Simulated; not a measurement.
# Na5ReO6, PBEsol: a self-consistent calculation at fixed positions

Program: an electronic-structure code (development build), plane waves with its own PAW datasets. The cell matches entry 1535235 of the Crystallography Open Database, at 0.995 times its volume per atom.

## Input

Lengths are in Å, energies in eV and positions fractional. Keys for the starting density, mixing and convergence are left out.

```yaml
crystal:
  lattice:
    - [2.83871978, 4.35782441, 0.0]
    - [2.83871978, -4.35782441, 0.0]
    - [2.00680324, 0.0, -5.22516692]
  atoms:
    - { symbol: Na, position: [0.6667, 0.3333, 0.0] }
    - { symbol: Na, position: [0.3333, 0.6667, 0.0] }
    - { symbol: Na, position: [0.8263, 0.1737, 0.5] }
    - { symbol: Na, position: [0.1737, 0.8263, 0.5] }
    - { symbol: Na, position: [0.5, 0.5, 0.5] }
    - { symbol: Re, position: [0.0, 0.0, 0.0] }
    - { symbol: O, position: [0.6552, 0.9306, 0.2129] }
    - { symbol: O, position: [0.0694, 0.3448, 0.7871] }
    - { symbol: O, position: [0.3448, 0.0694, 0.7871] }
    - { symbol: O, position: [0.9306, 0.6552, 0.2129] }
    - { symbol: O, position: [0.7974, 0.7974, 0.7994] }
    - { symbol: O, position: [0.2026, 0.2026, 0.2006] }
kpoints:
  mp_grid: { grid: [4, 4, 4], shift: [0.5, 0.5, 0.0] }
magnetization:
  spin_polarized: false
scf:
  occupations: { method: fermi_dirac }
hamiltonian:
  pseudopotentials: { kind: paw }
  xc: pbesol
basis:
  ecutwfc: 420
```

## Result

- Free energy: -21486.1020 eV per cell, -1790.5085 eV per atom (its zero depends on the PAW datasets)
- Energy extrapolated to zero smearing: -21486.1020 eV per cell
- Valence electrons: 96
- k-points at the start of the run: 22
- Spin: not polarised

Electrons near each atom are the smooth valence density's integral over a sphere (radii in Å: Na 1.40, Re 1.40, O 0.95). The spheres may overlap, only waves up to 11 Å⁻¹ are summed, and the values aren't ionic charges.

| Atom | Electrons |
|---|---|
| Na 1 | 8.82 |
| Na 2 | 8.82 |
| Na 3 | 8.58 |
| Na 4 | 8.58 |
| Na 5 | 8.64 |
| Re 6 | 15.85 |
| O 7 | 5.83 |
| O 8 | 5.83 |
| O 9 | 5.83 |
| O 10 | 5.83 |
| O 11 | 5.77 |
| O 12 | 5.77 |

Long-wave Fourier components of the smooth valence density, as its integral over the cell times exp(-iG·r), in electrons:

| h k l | d, Å | Re | Im |
|---|---|---|---|
| 0 0 1 | 5.225 | 12.5 | 0.00 |
| 0 1 0 | 4.528 | 9.60 | 0.00 |
| 1 0 0 | 4.528 | 9.60 | 0.00 |
| 1 -1 0 | 4.358 | 9.25 | 0.00 |
| 0 1 1 | 4.100 | 8.26 | 0.00 |
| 1 0 1 | 4.100 | 8.26 | 0.00 |
| 1 -1 1 | 3.347 | 5.02 | 0.00 |
| 1 -1 -1 | 3.347 | 5.02 | 0.00 |
| 0 1 -1 | 2.998 | 0.44 | 0.00 |
| 1 0 -1 | 2.998 | 0.44 | 0.00 |
| 1 1 1 | 2.803 | -0.76 | 0.00 |
| 1 1 0 | 2.650 | 17.3 | 0.00 |
| 0 1 2 | 2.640 | -4.48 | 0.00 |
| 1 0 2 | 2.640 | -4.48 | 0.00 |

This state isn't known to be the ground state.
